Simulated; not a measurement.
# K2Au2S2, r2SCAN: a self-consistent calculation at fixed positions

Program: an electronic-structure code (development build), plane waves with its own PAW datasets. The cell is a crystal's, with a point defect. It was generated, and needn't be a real material. It carries a charge of -2 e.

## Input

Lengths are in Å, energies in eV and positions fractional. Keys for the starting density, mixing and convergence are left out.

```yaml
crystal:
  lattice:
    - [3.193169, 3.96011, -0.02071]
    - [3.178114, -3.948019, -0.001753]
    - [0.023232, 0.015745, -6.553528]
  atoms:
    - { symbol: K, position: [0.353822, 0.602296, 0.77137] }
    - { symbol: K, position: [0.601772, 0.373393, 0.261241] }
    - { symbol: Au, position: [0.0299, 0.977674, 0.992889] }
    - { symbol: S, position: [0.986953, 0.999626, 0.516493] }
    - { symbol: Au, position: [0.842349, 0.198001, 0.744203] }
    - { symbol: S, position: [0.199533, 0.801987, 0.260404] }
kpoints:
  mp_grid: { grid: [4, 4, 3], shift: [0.5, 0.0, 0.5] }
magnetization:
  spin_polarized: false
scf:
  occupations: { method: cold, width: 0.0606 }
  lower_state_search: "off"
hamiltonian:
  pseudopotentials: { kind: paw }
  xc: r2scan
total_charge: -2
basis:
  ecutwfc: 500
```

## Result

- Free energy: -31207.8576 eV per cell, -5201.3096 eV per atom (its zero depends on the PAW datasets)
- Energy extrapolated to zero smearing: -31207.8574 eV per cell
- Valence electrons: 70
- k-points at the start of the run: 24
- Spin: not polarised

Electrons near each atom are the smooth valence density's integral over a sphere (radii in Å: K 1.40, Au 1.40, S 1.32). The spheres may overlap, only waves up to 11 Å⁻¹ are summed, and the values aren't ionic charges.

| Atom | Electrons |
|---|---|
| K 1 | 7.94 |
| K 2 | 7.89 |
| Au 3 | 18.34 |
| S 4 | 5.94 |
| Au 5 | 18.56 |
| S 6 | 5.60 |

Long-wave Fourier components of the smooth valence density, as the integral over the cell of the density times exp(-iG·r), in electrons:

| h k l | d, Å | Re | Im |
|---|---|---|---|
| 0 0 1 | 6.553 | 11.6 | 13.2 |
| 1 0 0 | 4.971 | 20.4 | 5.01 |
| 0 1 0 | 4.952 | 16.3 | -9.29 |
| 1 0 1 | 3.977 | 2.69 | 4.79 |
| 0 1 1 | 3.956 | 18.7 | 6.77 |
| 1 -1 0 | 3.954 | 6.17 | 4.63 |
| 0 1 -1 | 3.946 | 0.69 | -0.74 |
| 1 0 -1 | 3.944 | 16.7 | -12.9 |
| 1 -1 1 | 3.393 | -13.2 | -8.69 |
| 1 -1 -1 | 3.378 | 32.0 | 1.65 |
| 0 0 2 | 3.277 | -10.6 | 2.23 |
| 1 1 0 | 3.186 | 40.2 | -1.24 |
| 1 1 1 | 2.873 | 10.9 | 8.58 |
| 1 1 -1 | 2.857 | 6.36 | -9.59 |

This state isn't known to be the ground state.
